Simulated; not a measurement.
# O7Bi2Zn2, a composed functional: a self-consistent calculation at fixed positions

Program: an electronic-structure code (development build), plane waves with its own PAW datasets. The cell is a slab in vacuum. It was generated, and needn't be a real material.

## Input

Lengths are in Å, energies in eV and positions fractional. Keys for the starting density, mixing and convergence are left out.

```yaml
crystal:
  lattice:
    - [4.96453, 0.0, 0.0]
    - [1.057371, 5.372653, 0.0]
    - [0.0, 0.0, 21.59335006]
  atoms:
    - { symbol: O, position: [0.465988, 0.238503, 0.60636029] }
    - { symbol: O, position: [0.791206, 0.856728, 0.49064522] }
    - { symbol: O, position: [0.853585, 0.467611, 0.57326683] }
    - { symbol: O, position: [0.347941, 0.019826, 0.43413131] }
    - { symbol: Bi, position: [0.116968, 0.214838, 0.39363971] }
    - { symbol: Bi, position: [0.008564, 0.660805, 0.53075716] }
    - { symbol: O, position: [0.799198, 0.361638, 0.43897492] }
    - { symbol: O, position: [0.325289, 0.509045, 0.48620843] }
    - { symbol: O, position: [0.162003, 0.858782, 0.59199615] }
    - { symbol: Zn, position: [0.599844, 0.213381, 0.51315695] }
    - { symbol: Zn, position: [0.528054, 0.672243, 0.41051394] }
kpoints:
  mp_grid: { grid: [4, 4, 1], shift: [0.0, 0.0, 0.0] }
magnetization:
  spin_polarized: false
scf:
  occupations: { method: fermi_dirac }
  lower_state_search: "off"
hamiltonian:
  pseudopotentials: { kind: paw }
  xc: { exchange: { pbe: 0.71, rpbe: 0.29 }, correlation: pbesol }
efield:
  axis: 3
  dipole_correction: true
basis:
  ecutwfc: 420
```

## Result

- Free energy: -35447.6137 eV per cell, -3222.5103 eV per atom (its zero depends on the PAW datasets)
- Energy extrapolated to zero smearing: -35447.4225 eV per cell
- Valence electrons: 96
- k-points at the start of the run: 10
- Spin: not polarised

Electrons near each atom are the smooth valence density's integral over a sphere (radii in Å: O 0.95, Bi 1.40, Zn 1.40). The spheres may overlap, only waves up to 11 Å⁻¹ are summed, and the values aren't ionic charges.

| Atom | Electrons |
|---|---|
| O 1 | 5.16 |
| O 2 | 6.09 |
| O 3 | 5.81 |
| O 4 | 6.00 |
| Bi 5 | 13.95 |
| Bi 6 | 15.10 |
| O 7 | 5.75 |
| O 8 | 5.76 |
| O 9 | 5.43 |
| Zn 10 | 11.34 |
| Zn 11 | 11.16 |

Long-wave Fourier components of the smooth valence density, as its integral over the cell times exp(-iG·r), in electrons:

| h k l | d, Å | Re | Im |
|---|---|---|---|
| 0 0 1 | 21.593 | -85.9 | -7.34 |
| 0 0 2 | 10.797 | 59.7 | 11.1 |
| 0 0 3 | 7.198 | -27.8 | -9.67 |
| 0 0 4 | 5.398 | 1.41 | 4.39 |
| 0 1 0 | 5.373 | -7.92 | -5.13 |
| 0 1 1 | 5.214 | 4.47 | 2.42 |
| 0 1 -1 | 5.214 | 11.1 | 4.00 |
| 1 0 0 | 4.871 | -0.37 | -0.67 |
| 0 1 2 | 4.810 | -2.11 | 2.92 |
| 0 1 -2 | 4.810 | -12.4 | -0.33 |
| 1 0 1 | 4.752 | -2.27 | 0.88 |
| 1 0 -1 | 4.752 | 3.20 | -3.44 |
| 1 0 2 | 4.440 | 3.65 | 0.71 |
| 1 0 -2 | 4.440 | -4.81 | 11.3 |

This state isn't known to be the ground state.
